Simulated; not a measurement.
# W2P2, HSE06: a self-consistent calculation at fixed positions

Program: an electronic-structure code (development build), plane waves with its own PAW datasets. The cell is a known structure type with other elements put in, at an estimated volume. It was generated, and needn't be a real material.

## Input

Lengths are in Å, energies in eV and positions fractional. Keys for the starting density, mixing and convergence are left out.

```yaml
crystal:
  lattice:
    - [1.62785216, 2.81952134, 0.0]
    - [-1.62785216, 2.81952134, 0.0]
    - [0.0, 0.0, 6.3680753]
  atoms:
    - { symbol: W, position: [0.0, 0.0, 0.0], spin: 1.0 }
    - { symbol: W, position: [0.0, 0.0, 0.5], spin: 1.0 }
    - { symbol: P, position: [0.33333, 0.33334, 0.25] }
    - { symbol: P, position: [0.66666, 0.66667, 0.75] }
kpoints:
  mp_grid: { grid: [4, 4, 2], shift: [0, 0, 0] }
magnetization:
  spin_polarized: true
scf:
  occupations: { method: gaussian, width: 0.0101 }
hamiltonian:
  pseudopotentials: { kind: paw }
  xc: hse06
basis:
  ecutwfc: 420
```

## Result

The hybrid ran on the mesh above. Its free energy and density were then corrected to a 6×6×3 mesh, by adding the change that a PBE run showed between the two meshes.

- Free energy: -22285.1105 eV per cell, -5571.2776 eV per atom (its zero depends on the PAW datasets)
- Valence electrons: 38
- k-points at the start of the run: 8
- Spin: collinear, with every site's spin moment under 0.01 μB

Electrons near each atom are the smooth valence density's integral over a sphere (radii in Å: W 1.40, P 1.39). The spheres may overlap, only waves up to 11 Å⁻¹ are summed, and the values aren't ionic charges.

| Atom | Electrons |
|---|---|
| W 1 | 12.70 |
| W 2 | 12.70 |
| P 3 | 5.29 |
| P 4 | 5.29 |

Long-wave Fourier components of the smooth valence density, as its integral over the cell times exp(-iG·r), in electrons:

| h k l | d, Å | Re | Im |
|---|---|---|---|
| 0 0 2 | 3.184 | 11.6 | 0.00 |
| 1 1 0 | 2.820 | 12.0 | 0.00 |
| 0 1 0 | 2.820 | 12.0 | 0.00 |
| 1 0 0 | 2.820 | 12.0 | 0.00 |
| 1 1 1 | 2.578 | 2.01 | 0.00 |
| 1 1 -1 | 2.578 | -2.01 | 0.00 |
| 0 1 1 | 2.578 | -2.01 | 0.00 |
| 0 1 -1 | 2.578 | 2.01 | 0.00 |
| 1 0 1 | 2.578 | -2.01 | 0.00 |
| 1 0 -1 | 2.578 | 2.01 | 0.00 |
| 1 1 2 | 2.111 | 9.07 | 0.00 |
| 1 1 -2 | 2.111 | 9.07 | 0.00 |
| 0 1 2 | 2.111 | 9.07 | 0.00 |
| 0 1 -2 | 2.111 | 9.07 | 0.00 |

This state isn't known to be the ground state.
